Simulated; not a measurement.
# Si4Zr2, r2SCAN: a self-consistent calculation at fixed positions

Program: an electronic-structure code (development build), plane waves with its own PAW datasets. The cell is strained, with displaced atoms. It was generated, and needn't be a real material.

## Input

Lengths are in Å, energies in eV and positions fractional. Keys for the starting density, mixing and convergence are left out.

```yaml
crystal:
  lattice:
    - [3.710025, -0.019115, 0.07477]
    - [1.893013, -7.437042, 0.067801]
    - [-0.074084, 0.01516, -3.50137]
  atoms:
    - { symbol: Si, position: [0.43589, 0.100616, 0.756014] }
    - { symbol: Si, position: [0.531088, 0.88888, 0.240311] }
    - { symbol: Zr, position: [0.12624, 0.783953, 0.730801] }
    - { symbol: Zr, position: [0.912799, 0.220155, 0.224414] }
    - { symbol: Si, position: [0.759885, 0.498405, 0.729447] }
    - { symbol: Si, position: [0.216629, 0.487162, 0.267446] }
kpoints:
  mp_grid: { grid: [5, 3, 5], shift: [0.0, 0.5, 0.5] }
magnetization:
  spin_polarized: false
scf:
  occupations: { method: gaussian, width: 0.0747 }
  lower_state_search: "off"
hamiltonian:
  pseudopotentials: { kind: paw }
  xc: r2scan
basis:
  ecutwfc: 500
```

## Result

- Free energy: -10949.4746 eV per cell, -1824.9124 eV per atom (its zero depends on the PAW datasets)
- Energy extrapolated to zero smearing: -10949.4713 eV per cell
- Valence electrons: 40
- k-points at the start of the run: 38
- Spin: not polarised

Electrons near each atom are the smooth valence density's integral over a sphere (radii in Å: Si 1.40, Zr 1.40). The spheres may overlap, only waves up to 11 Å⁻¹ are summed, and the values aren't ionic charges.

| Atom | Electrons |
|---|---|
| Si 1 | 3.78 |
| Si 2 | 3.80 |
| Zr 3 | 10.28 |
| Zr 4 | 10.34 |
| Si 5 | 3.64 |
| Si 6 | 3.65 |

Long-wave Fourier components of the smooth valence density, as its integral over the cell times exp(-iG·r), in electrons:

| h k l | d, Å | Re | Im |
|---|---|---|---|
| 0 1 0 | 7.427 | 2.78 | -0.19 |
| 0 2 0 | 3.713 | -9.39 | 0.74 |
| 1 1 0 | 3.606 | 7.23 | -2.07 |
| 1 0 0 | 3.589 | 8.51 | -1.72 |
| 0 0 1 | 3.499 | 0.05 | 0.02 |
| 0 1 -1 | 3.175 | 11.2 | -1.95 |
| 0 1 1 | 3.155 | -10.2 | -1.48 |
| 1 2 0 | 2.982 | -6.28 | 0.74 |
| 1 -1 0 | 2.954 | -6.73 | 0.50 |
| 1 1 -1 | 2.566 | 5.32 | -1.83 |
| 0 2 -1 | 2.557 | 2.02 | -0.68 |
| 1 0 -1 | 2.554 | -4.84 | 1.57 |
| 0 2 1 | 2.536 | -2.67 | -0.35 |
| 0 3 0 | 2.476 | -6.48 | 0.01 |

This state isn't known to be the ground state.
